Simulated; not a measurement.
# MoCl2, PBE: a self-consistent calculation at fixed positions

Program: an electronic-structure code (development build), plane waves with its own PAW datasets. The system is an isolated atom, molecule or cluster in a periodic box.

## Input

Lengths are in Å, energies in eV and positions fractional. Keys for the starting density, mixing and convergence are left out.

```yaml
crystal:
  lattice:
    - [14.131037, 0.0, 0.0]
    - [0.0, 14.131037, 0.0]
    - [0.0, 0.0, 14.131037]
  atoms:
    - { symbol: Mo, position: [0.5, 0.5, 0.5] }
    - { symbol: Cl, position: [0.5, 0.32636044, 0.5] }
    - { symbol: Cl, position: [0.5, 0.5, 0.32636044] }
kpoints:
  mp_grid: { grid: [1, 1, 1], shift: [0.0, 0.0, 0.0] }
magnetization:
  spin_polarized: false
scf:
  occupations: { method: fermi_dirac }
  lower_state_search: "off"
hamiltonian:
  pseudopotentials: { kind: paw }
  xc: pbe
basis:
  ecutwfc: 420
```

## Result

- Free energy: -7111.1157 eV per cell, -2370.3719 eV per atom (its zero depends on the PAW datasets)
- Energy extrapolated to zero smearing: -7110.8492 eV per cell
- Valence electrons: 28
- k-points at the start of the run: 1
- Spin: not polarised

Electrons near each atom are the smooth valence density's integral over a sphere (radii in Å: Mo 1.40, Cl 1.28). The spheres may overlap, only waves up to 11 Å⁻¹ are summed, and the values aren't ionic charges.

| Atom | Electrons |
|---|---|
| Mo 1 | 12.18 |
| Cl 2 | 6.11 |
| Cl 3 | 6.11 |

Long-wave Fourier components of the smooth valence density, as its integral over the cell times exp(-iG·r), in electrons:

| h k l | d, Å | Re | Im |
|---|---|---|---|
| 0 0 1 | 14.131 | -23.4 | -6.25 |
| 0 1 0 | 14.131 | -23.4 | -6.25 |
| 1 0 0 | 14.131 | -27.1 | 0.00 |
| 0 1 1 | 9.992 | 19.1 | 12.1 |
| 0 1 -1 | 9.992 | 19.0 | 0.00 |
| 1 0 1 | 9.992 | 22.6 | 6.03 |
| 1 0 -1 | 9.992 | 22.6 | -6.03 |
| 1 1 0 | 9.992 | 22.6 | 6.03 |
| 1 -1 0 | 9.992 | 22.6 | -6.03 |
| 1 1 1 | 8.159 | -18.5 | -11.7 |
| 1 1 -1 | 8.159 | -18.4 | 0.00 |
| 1 -1 1 | 8.159 | -18.4 | 0.00 |
| 1 -1 -1 | 8.159 | -18.5 | 11.7 |
| 0 0 2 | 7.066 | 14.8 | 5.28 |

This state isn't known to be the ground state.
